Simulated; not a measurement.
# Li4Mn2Si2O8, LDA: a self-consistent calculation at fixed positions

Program: an electronic-structure code (development build), plane waves with its own PAW datasets. The cell is disordered. It was generated, and needn't be a real material.

## Input

Lengths are in Å, energies in eV and positions fractional. Keys for the starting density, mixing and convergence are left out.

```yaml
crystal:
  lattice:
    - [6.137388, -0.12246, 0.890239]
    - [-0.150301, 4.776407, 0.617721]
    - [0.044841, -0.765258, 5.823384]
  atoms:
    - { symbol: Li, position: [0.451878, 0.691357, 0.639045] }
    - { symbol: Li, position: [0.92625, 0.282022, 0.684147] }
    - { symbol: Li, position: [0.532212, 0.618827, 0.084858] }
    - { symbol: Li, position: [0.073484, 0.371484, 0.254447] }
    - { symbol: Mn, position: [0.143976, 0.873029, 0.066653] }
    - { symbol: Mn, position: [0.538988, 0.118897, 0.903362] }
    - { symbol: Si, position: [0.689714, 0.217803, 0.384392] }
    - { symbol: Si, position: [0.326928, 0.055065, 0.397661] }
    - { symbol: O, position: [0.241053, 0.146612, 0.740275] }
    - { symbol: O, position: [0.975098, 0.729293, 0.464346] }
    - { symbol: O, position: [0.88487, 0.647826, 0.901691] }
    - { symbol: O, position: [0.271814, 0.433515, 0.91939] }
    - { symbol: O, position: [0.057864, 0.869273, 0.711144] }
    - { symbol: O, position: [0.811187, 0.334188, 0.050637] }
    - { symbol: O, position: [0.778554, 0.854473, 0.684702] }
    - { symbol: O, position: [0.819302, 0.705645, 0.241465] }
kpoints:
  mp_grid: { grid: [3, 4, 3], shift: [0.5, 0.0, 0.0] }
magnetization:
  spin_polarized: false
scf:
  occupations: { method: methfessel_paxton, width: 0.0977 }
  lower_state_search: "off"
hamiltonian:
  pseudopotentials: { kind: paw }
  xc: lda
basis:
  ecutwfc: 420
```

## Result

- Free energy: -14123.4167 eV per cell, -882.7135 eV per atom (its zero depends on the PAW datasets)
- Energy extrapolated to zero smearing: -14123.4184 eV per cell
- Valence electrons: 98
- k-points at the start of the run: 19
- Spin: not polarised

Electrons near each atom are the smooth valence density's integral over a sphere (radii in Å: Li 1.40, Mn 1.40, Si 1.40, O 0.95). The spheres may overlap, only waves up to 11 Å⁻¹ are summed, and the values aren't ionic charges.

| Atom | Electrons |
|---|---|
| Li 1 | 2.83 |
| Li 2 | 3.12 |
| Li 3 | 2.99 |
| Li 4 | 3.20 |
| Mn 5 | 14.22 |
| Mn 6 | 14.24 |
| Si 7 | 3.14 |
| Si 8 | 3.34 |
| O 9 | 5.51 |
| O 10 | 5.42 |
| O 11 | 5.43 |
| O 12 | 5.45 |
| O 13 | 5.51 |
| O 14 | 5.51 |
| O 15 | 5.45 |
| O 16 | 5.42 |

Long-wave Fourier components of the smooth valence density, as its integral over the cell times exp(-iG·r), in electrons:

| h k l | d, Å | Re | Im |
|---|---|---|---|
| 1 0 0 | 6.127 | 12.2 | -0.32 |
| 0 0 1 | 5.805 | 24.0 | 12.3 |
| 0 1 0 | 4.816 | 13.5 | 8.72 |
| 1 0 1 | 4.577 | -2.51 | -10.9 |
| 1 0 -1 | 3.926 | -7.11 | 0.83 |
| 1 -1 0 | 3.847 | -1.76 | -26.8 |
| 1 1 0 | 3.729 | -5.61 | 11.9 |
| 0 1 1 | 3.711 | 8.07 | 3.21 |
| 0 1 -1 | 3.702 | -4.13 | -14.2 |
| 1 -1 1 | 3.354 | -12.2 | -7.01 |
| 1 1 1 | 3.282 | -4.21 | -4.49 |
| 1 -1 -1 | 3.077 | -8.30 | -12.9 |
| 2 0 0 | 3.064 | 0.11 | -3.13 |
| 1 1 -1 | 3.010 | 12.4 | 8.54 |

This state isn't known to be the ground state.
